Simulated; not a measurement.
# Re2O4, LDA +U: a self-consistent calculation at fixed positions

Program: an electronic-structure code (development build), plane waves with its own PAW datasets. The cell is a known structure type with other elements put in, at an estimated volume. It was generated, and needn't be a real material.

## Input

Lengths are in Å, energies in eV and positions fractional. Keys for the starting density, mixing and convergence are left out.

```yaml
crystal:
  lattice:
    - [4.62583953, 0.0, 0.0]
    - [0.0, 4.62583953, 0.0]
    - [0.0, 0.0, 3.04080337]
  symmetry: { detect: false, time_reversal: true }
  atoms:
    - { symbol: Re, position: [0.0, 0.0, 0.0], spin: 3.0 }
    - { symbol: Re, position: [0.5, 0.5, 0.5], spin: 3.0 }
    - { symbol: O, position: [0.304, 0.304, 0.0] }
    - { symbol: O, position: [0.696, 0.696, 0.0] }
    - { symbol: O, position: [0.804, 0.196, 0.5] }
    - { symbol: O, position: [0.196, 0.804, 0.5] }
kpoints:
  mp_grid: { grid: [4, 4, 6], shift: [0.0, 0.0, 0.0] }
magnetization:
  spin_polarized: true
scf:
  occupations: { method: fermi_dirac }
hamiltonian:
  pseudopotentials: { kind: paw }
  xc: lda
  hubbard:
    projectors: all-electron-ortho-atomic
    sites: [{ species: Re, l: d, u_eff: 2.81 }]
basis:
  ecutwfc: 420
```

## Result

- Free energy: -23428.7140 eV per cell, -3904.7857 eV per atom (its zero depends on the PAW datasets)
- Energy extrapolated to zero smearing: -23428.6985 eV per cell
- Valence electrons: 54
- k-points at the start of the run: 52
- Spin: collinear
- Total spin moment of the cell: about 0.0 μB

Electrons near each atom are the smooth valence density's integral over a sphere (radii in Å: Re 1.40, O 0.95). The spheres may overlap, only waves up to 11 Å⁻¹ are summed, and the values aren't ionic charges. The spin moments are the program's own, from other spheres that don't overlap.

| Atom | Electrons | Spin moment, μB |
|---|---|---|
| Re 1 | 14.29 | 1.21 |
| Re 2 | 14.29 | -1.21 |
| O 3 | 5.83 | -0.06 |
| O 4 | 5.83 | -0.06 |
| O 5 | 5.83 | 0.06 |
| O 6 | 5.83 | 0.06 |

Long-wave Fourier components of the smooth valence density, as its integral over the cell times exp(-iG·r), in electrons:

| h k l | d, Å | Re | Im |
|---|---|---|---|
| 1 1 0 | 3.271 | 19.6 | 0.00 |
| 1 -1 0 | 3.271 | 19.6 | 0.00 |
| 0 1 1 | 2.541 | 8.21 | 0.00 |
| 0 1 -1 | 2.541 | 8.21 | 0.00 |
| 1 0 1 | 2.541 | 8.21 | 0.00 |
| 1 0 -1 | 2.541 | 8.21 | 0.00 |
| 0 2 0 | 2.313 | 0.69 | 0.00 |
| 2 0 0 | 2.313 | 0.69 | 0.00 |
| 1 1 1 | 2.227 | -12.2 | 0.00 |
| 1 1 -1 | 2.227 | -12.2 | 0.00 |
| 1 -1 1 | 2.227 | 12.2 | 0.00 |
| 1 -1 -1 | 2.227 | 12.2 | 0.00 |
| 1 2 0 | 2.069 | 7.48 | 0.00 |
| 1 -2 0 | 2.069 | -7.48 | 0.00 |

This state isn't known to be the ground state.
